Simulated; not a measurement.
# Rb4S3, a composed functional: a self-consistent calculation at fixed positions

Program: an electronic-structure code (development build), plane waves with its own PAW datasets. The cell is disordered. It was generated, and needn't be a real material.

## Input

Lengths are in Å, energies in eV and positions fractional. Keys for the starting density, mixing and convergence are left out.

```yaml
crystal:
  lattice:
    - [6.824064, 0.654987, -0.291786]
    - [-1.205093, 5.586085, 4.215396]
    - [0.284682, -1.091244, 6.136523]
  atoms:
    - { symbol: Rb, position: [0.446176, 0.592608, 0.682134] }
    - { symbol: Rb, position: [0.511725, 0.00114, 0.941864] }
    - { symbol: Rb, position: [0.860715, 0.110549, 0.382791] }
    - { symbol: Rb, position: [0.977134, 0.72074, 0.026776] }
    - { symbol: S, position: [0.291193, 0.418165, 0.312076] }
    - { symbol: S, position: [0.344347, 0.059331, 0.380036] }
    - { symbol: S, position: [0.072362, 0.247225, 0.764499] }
kpoints:
  mp_grid: { grid: [3, 3, 3], shift: [0.5, 0.0, 0.5] }
magnetization:
  spin_polarized: false
scf:
  occupations: { method: fermi_dirac }
  lower_state_search: "off"
hamiltonian:
  pseudopotentials: { kind: paw }
  xc: { exchange: r2scan, correlation: pbesol }
basis:
  ecutwfc: 500
```

## Result

- Free energy: -15868.5526 eV per cell, -2266.9361 eV per atom (its zero depends on the PAW datasets)
- Energy extrapolated to zero smearing: -15868.4920 eV per cell
- Valence electrons: 54
- k-points at the start of the run: 14
- Spin: not polarised

Electrons near each atom are the smooth valence density's integral over a sphere (radii in Å: Rb 1.40, S 1.32). The spheres may overlap, only waves up to 11 Å⁻¹ are summed, and the values aren't ionic charges.

| Atom | Electrons |
|---|---|
| Rb 1 | 7.48 |
| Rb 2 | 7.47 |
| Rb 3 | 7.48 |
| Rb 4 | 7.47 |
| S 5 | 5.12 |
| S 6 | 5.17 |
| S 7 | 5.17 |

Long-wave Fourier components of the smooth valence density, as its integral over the cell times exp(-iG·r), in electrons:

| h k l | d, Å | Re | Im |
|---|---|---|---|
| 1 0 0 | 6.806 | -1.68 | -7.28 |
| 0 1 0 | 6.331 | 5.89 | -3.63 |
| 0 0 1 | 5.602 | 0.31 | 0.12 |
| 0 1 1 | 5.591 | -1.68 | 4.78 |
| 1 -1 0 | 4.957 | 1.42 | 8.77 |
| 1 -1 -1 | 4.471 | -1.99 | -10.7 |
| 1 0 1 | 4.421 | 2.96 | -1.66 |
| 1 1 0 | 4.369 | -2.33 | 3.33 |
| 1 0 -1 | 4.236 | 1.64 | 6.48 |
| 1 1 1 | 4.184 | -2.51 | 6.48 |
| 0 1 -1 | 3.500 | 4.04 | 10.9 |
| 0 2 1 | 3.492 | -2.54 | 1.06 |
| 2 0 0 | 3.403 | 10.7 | 10.4 |
| 1 -2 -1 | 3.258 | -7.98 | 2.57 |

This state isn't known to be the ground state.
